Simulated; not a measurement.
# Cr2Cl4, PBE: a self-consistent calculation at fixed positions

Program: an electronic-structure code (development build), plane waves with its own PAW datasets. The cell is a known structure type with other elements put in, at an estimated volume. It was generated, and needn't be a real material.

## Input

Lengths are in Å, energies in eV and positions fractional. Keys for the starting density, mixing and convergence are left out.

```yaml
crystal:
  lattice:
    - [5.91169378, 0.0, 0.0]
    - [0.0, 5.91169378, 0.0]
    - [0.0, 0.0, 3.88606182]
  atoms:
    - { symbol: Cr, position: [0.0, 0.0, 0.0], spin: 4.0 }
    - { symbol: Cr, position: [0.5, 0.5, 0.5], spin: 4.0 }
    - { symbol: Cl, position: [0.304, 0.304, 0.0] }
    - { symbol: Cl, position: [0.696, 0.696, 0.0] }
    - { symbol: Cl, position: [0.804, 0.196, 0.5] }
    - { symbol: Cl, position: [0.196, 0.804, 0.5] }
kpoints:
  mp_grid: { grid: [3, 3, 5], shift: [0.5, 0.5, 0.5] }
magnetization:
  spin_polarized: true
scf:
  occupations: { method: fermi_dirac }
hamiltonian:
  pseudopotentials: { kind: paw }
  xc: pbe
basis:
  ecutwfc: 420
```

## Result

- Free energy: -11078.9048 eV per cell, -1846.4841 eV per atom (its zero depends on the PAW datasets)
- Energy extrapolated to zero smearing: -11078.8546 eV per cell
- Valence electrons: 56
- k-points at the start of the run: 9
- Spin: collinear
- Total spin moment of the cell: about 8.0 μB

Electrons near each atom are the smooth valence density's integral over a sphere (radii in Å: Cr 1.40, Cl 1.28). The spheres may overlap, only waves up to 11 Å⁻¹ are summed, and the values aren't ionic charges. The spin moments are the program's own, from other spheres that don't overlap.

| Atom | Electrons | Spin moment, μB |
|---|---|---|
| Cr 1 | 12.89 | 3.54 |
| Cr 2 | 12.89 | 3.54 |
| Cl 3 | 6.24 | -0.01 |
| Cl 4 | 6.24 | -0.01 |
| Cl 5 | 6.24 | -0.01 |
| Cl 6 | 6.24 | -0.01 |

Long-wave Fourier components of the smooth valence density, as the integral over the cell of the density times exp(-iG·r), in electrons:

| h k l | d, Å | Re | Im |
|---|---|---|---|
| 1 1 0 | 4.180 | 24.1 | 0.00 |
| 1 -1 0 | 4.180 | 24.1 | 0.00 |
| 0 1 1 | 3.247 | 14.4 | 0.00 |
| 0 1 -1 | 3.247 | 14.4 | 0.00 |
| 1 0 1 | 3.247 | 14.4 | 0.00 |
| 1 0 -1 | 3.247 | 14.4 | 0.00 |
| 0 2 0 | 2.956 | 7.96 | 0.00 |
| 2 0 0 | 2.956 | 7.96 | 0.00 |
| 1 1 1 | 2.846 | -11.5 | 0.00 |
| 1 1 -1 | 2.846 | -11.5 | 0.00 |
| 1 -1 1 | 2.846 | 11.5 | 0.00 |
| 1 -1 -1 | 2.846 | 11.5 | 0.00 |
| 1 2 0 | 2.644 | 6.78 | 0.00 |
| 1 -2 0 | 2.644 | -6.78 | 0.00 |

This state isn't known to be the ground state.
